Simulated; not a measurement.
# Pb2Ti2O6, PBE +U: a self-consistent calculation at fixed positions

Program: an electronic-structure code (development build), plane waves with its own PAW datasets. The cell matches entry 9011192 of the Crystallography Open Database, at 1.030 times its volume per atom.

## Input

Lengths are in Å, energies in eV and positions fractional. Keys for the starting density, mixing and convergence are left out.

```yaml
crystal:
  lattice:
    - [3.9443069, 3.9443069, 0.0]
    - [3.9443069, -3.9443069, 0.0]
    - [0.0, 0.0, 4.19783341]
  atoms:
    - { symbol: Pb, position: [0.0, 0.0, 0.0] }
    - { symbol: Pb, position: [0.5, 0.5, 0.0] }
    - { symbol: Ti, position: [0.0, 0.5, 0.539] }
    - { symbol: Ti, position: [0.5, 0.0, 0.539] }
    - { symbol: O, position: [0.0, 0.5, 0.114] }
    - { symbol: O, position: [0.5, 0.0, 0.114] }
    - { symbol: O, position: [0.25, 0.25, 0.617] }
    - { symbol: O, position: [0.75, 0.75, 0.617] }
    - { symbol: O, position: [0.25, 0.75, 0.617] }
    - { symbol: O, position: [0.75, 0.25, 0.617] }
kpoints:
  mp_grid: { grid: [3, 3, 4], shift: [0.0, 0.0, 0.5] }
magnetization:
  spin_polarized: true
scf:
  occupations: { method: fermi_dirac }
hamiltonian:
  pseudopotentials: { kind: paw }
  xc: pbe
  hubbard:
    projectors: all-electron-ortho-atomic
    sites: [{ species: Ti, l: d, u: 3.95, j: 0.78 }]
basis:
  ecutwfc: 420
```

## Result

- Free energy: -32219.5061 eV per cell, -3221.9506 eV per atom (its zero depends on the PAW datasets)
- Energy extrapolated to zero smearing: -32219.5061 eV per cell
- Valence electrons: 88
- k-points at the start of the run: 6
- Spin: collinear, with every site's spin moment under 0.01 μB

Electrons near each atom are the smooth valence density's integral over a sphere (radii in Å: Pb 1.40, Ti 1.40, O 0.95). The spheres may overlap, only waves up to 11 Å⁻¹ are summed, and the values aren't ionic charges.

| Atom | Electrons |
|---|---|
| Pb 1 | 11.82 |
| Pb 2 | 11.82 |
| Ti 3 | 11.80 |
| Ti 4 | 11.80 |
| O 5 | 5.69 |
| O 6 | 5.69 |
| O 7 | 5.70 |
| O 8 | 5.70 |
| O 9 | 5.70 |
| O 10 | 5.70 |

Long-wave Fourier components of the smooth valence density, as its integral over the cell times exp(-iG·r), in electrons:

| h k l | d, Å | Re | Im |
|---|---|---|---|
| 0 0 1 | 4.198 | -5.29 | 11.3 |
| 1 1 0 | 3.944 | -8.58 | 0.00 |
| 1 -1 0 | 3.944 | -8.58 | 0.00 |
| 1 1 1 | 2.874 | 21.0 | 2.42 |
| 1 1 -1 | 2.874 | 21.0 | -2.42 |
| 1 -1 1 | 2.874 | 21.0 | 2.42 |
| 1 -1 -1 | 2.874 | 21.0 | -2.42 |
| 2 0 0 | 2.789 | 18.6 | 0.00 |
| 0 2 0 | 2.789 | 18.6 | 0.00 |
| 2 0 1 | 2.323 | 16.3 | -12.0 |
| 2 0 -1 | 2.323 | 16.3 | 12.0 |
| 0 2 1 | 2.323 | 16.3 | -12.0 |
| 0 2 -1 | 2.323 | 16.3 | 12.0 |
| 0 0 2 | 2.099 | 20.3 | -24.2 |

This state isn't known to be the ground state.
